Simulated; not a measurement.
# NYb7, PBE: a self-consistent calculation at fixed positions

Program: an electronic-structure code (development build), plane waves with its own PAW datasets. The system is an isolated atom, molecule or cluster in a periodic box.

## Input

Lengths are in Å, energies in eV and positions fractional. Keys for the starting density, mixing and convergence are left out.

```yaml
crystal:
  lattice:
    - [11.880448, 0.0, 0.0]
    - [0.0, 11.880448, 0.0]
    - [0.0, 0.0, 11.880448]
  atoms:
    - { symbol: "N", position: [0.5, 0.5, 0.5] }
    - { symbol: Yb, position: [0.5, 0.5, 0.304373453] }
    - { symbol: Yb, position: [0.304373453, 0.5, 0.5] }
    - { symbol: Yb, position: [0.5, 0.304373453, 0.5] }
    - { symbol: Yb, position: [0.304373453, 0.304373453, 0.304373453] }
    - { symbol: Yb, position: [0.5, 0.695626547, 0.5] }
    - { symbol: Yb, position: [0.695626547, 0.5, 0.5] }
    - { symbol: Yb, position: [0.5, 0.5, 0.695626547] }
kpoints:
  mp_grid: { grid: [1, 1, 1], shift: [0.0, 0.0, 0.0] }
magnetization:
  spin_polarized: false
scf:
  occupations: { method: fermi_dirac }
  lower_state_search: "off"
hamiltonian:
  pseudopotentials: { kind: paw }
  xc: pbe
total_charge: 1
basis:
  ecutwfc: 420
```

## Result

- Free energy: -96941.7639 eV per cell, -12117.7205 eV per atom (its zero depends on the PAW datasets)
- Energy extrapolated to zero smearing: -96941.4596 eV per cell
- Valence electrons: 172
- k-points at the start of the run: 1
- Spin: not polarised

Electrons near each atom are the smooth valence density's integral over a sphere (radii in Å: N 1.02, Yb 1.40). The spheres may overlap, only waves up to 11 Å⁻¹ are summed, and the values aren't ionic charges.

| Atom | Electrons |
|---|---|
| N 1 | 4.96 |
| Yb 2 | 22.12 |
| Yb 3 | 22.12 |
| Yb 4 | 22.12 |
| Yb 5 | 22.02 |
| Yb 6 | 22.09 |
| Yb 7 | 22.09 |
| Yb 8 | 22.09 |

Long-wave Fourier components of the smooth valence density, as its integral over the cell times exp(-iG·r), in electrons:

| h k l | d, Å | Re | Im |
|---|---|---|---|
| 0 0 1 | 11.880 | -121 | -21.8 |
| 0 1 0 | 11.880 | -121 | -21.8 |
| 1 0 0 | 11.880 | -121 | -21.8 |
| 0 1 1 | 8.401 | 62.9 | 14.5 |
| 0 1 -1 | 8.401 | 103 | 0.00 |
| 1 0 1 | 8.401 | 62.9 | 14.5 |
| 1 0 -1 | 8.401 | 103 | 0.00 |
| 1 1 0 | 8.401 | 62.9 | 14.5 |
| 1 -1 0 | 8.401 | 103 | 0.00 |
| 1 1 1 | 6.859 | -30.3 | 11.0 |
| 1 1 -1 | 6.859 | -56.6 | -20.5 |
| 1 -1 1 | 6.859 | -56.6 | -20.5 |
| 1 -1 -1 | 6.859 | -56.6 | 20.5 |
| 0 0 2 | 5.940 | 40.2 | 13.6 |

This state isn't known to be the ground state.
